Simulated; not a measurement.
# Cd2In3HS8, a composed functional: a self-consistent calculation at fixed positions

Program: an electronic-structure code (development build), plane waves with its own PAW datasets. The cell is a crystal's, with a point defect. It was generated, and needn't be a real material.

## Input

Lengths are in Å, energies in eV and positions fractional. Keys for the starting density, mixing and convergence are left out.

```yaml
crystal:
  lattice:
    - [0.044485, 5.336915, 5.319798]
    - [5.363782, 0.012943, 5.351341]
    - [5.426317, 5.430993, -0.049592]
  atoms:
    - { symbol: Cd, position: [0.987158, 0.004572, 0.000553] }
    - { symbol: Cd, position: [0.259218, 0.257704, 0.23275] }
    - { symbol: In, position: [0.600571, 0.650907, 0.634461] }
    - { symbol: In, position: [0.11827, 0.62562, 0.630399] }
    - { symbol: H, position: [0.643146, 0.606602, 0.128486] }
    - { symbol: In, position: [0.664471, 0.088966, 0.616471] }
    - { symbol: S, position: [0.375814, 0.398385, 0.393129] }
    - { symbol: S, position: [0.414273, 0.878063, 0.864598] }
    - { symbol: S, position: [0.3945, 0.377964, 0.824466] }
    - { symbol: S, position: [0.849702, 0.38498, 0.891269] }
    - { symbol: S, position: [0.843291, 0.380355, 0.40458] }
    - { symbol: S, position: [0.871408, 0.87514, 0.8396] }
    - { symbol: S, position: [0.401936, 0.844263, 0.385896] }
    - { symbol: S, position: [0.846135, 0.859102, 0.445487] }
kpoints:
  mp_grid: { grid: [3, 3, 3], shift: [0.5, 0.0, 0.5] }
magnetization:
  spin_polarized: false
scf:
  occupations: { method: fermi_dirac }
  lower_state_search: "off"
hamiltonian:
  pseudopotentials: { kind: paw }
  xc:
    exchange: { pbe: { weight: 1.0, kappa: 0.747, mu: 0.1562 } }
    correlation: lyp
basis:
  ecutwfc: 420
```

## Result

- Free energy: -40155.1516 eV per cell, -2868.2251 eV per atom (its zero depends on the PAW datasets)
- Energy extrapolated to zero smearing: -40154.9757 eV per cell
- Valence electrons: 128
- k-points at the start of the run: 14
- Spin: not polarised

Electrons near each atom are the smooth valence density's integral over a sphere (radii in Å: Cd 1.40, In 1.40, H 0.66, S 1.32). The spheres may overlap, only waves up to 11 Å⁻¹ are summed, and the values aren't ionic charges.

| Atom | Electrons |
|---|---|
| Cd 1 | 18.75 |
| Cd 2 | 18.71 |
| In 3 | 11.60 |
| In 4 | 11.57 |
| H 5 | 0.36 |
| In 6 | 11.89 |
| S 7 | 5.19 |
| S 8 | 5.30 |
| S 9 | 5.34 |
| S 10 | 5.24 |
| S 11 | 5.20 |
| S 12 | 5.42 |
| S 13 | 5.27 |
| S 14 | 5.64 |

Long-wave Fourier components of the smooth valence density, as its integral over the cell times exp(-iG·r), in electrons:

| h k l | d, Å | Re | Im |
|---|---|---|---|
| 0 0 1 | 6.280 | -7.17 | 10.1 |
| 1 1 1 | 6.203 | 6.63 | 6.12 |
| 0 1 0 | 6.184 | 9.54 | -5.04 |
| 1 0 0 | 6.135 | 5.92 | -3.34 |
| 1 0 1 | 5.376 | -1.90 | -8.96 |
| 0 1 1 | 5.372 | -5.12 | -11.2 |
| 1 1 0 | 5.360 | -0.15 | 12.3 |
| 1 1 2 | 3.838 | 40.5 | 2.07 |
| 0 1 -1 | 3.825 | 39.5 | -7.59 |
| 1 0 -1 | 3.800 | 39.2 | -3.22 |
| 1 2 1 | 3.788 | 23.1 | -0.95 |
| 2 1 1 | 3.768 | 22.4 | -1.10 |
| 1 -1 0 | 3.763 | 23.1 | 8.81 |
| 1 0 2 | 3.273 | 19.4 | 20.8 |

This state isn't known to be the ground state.
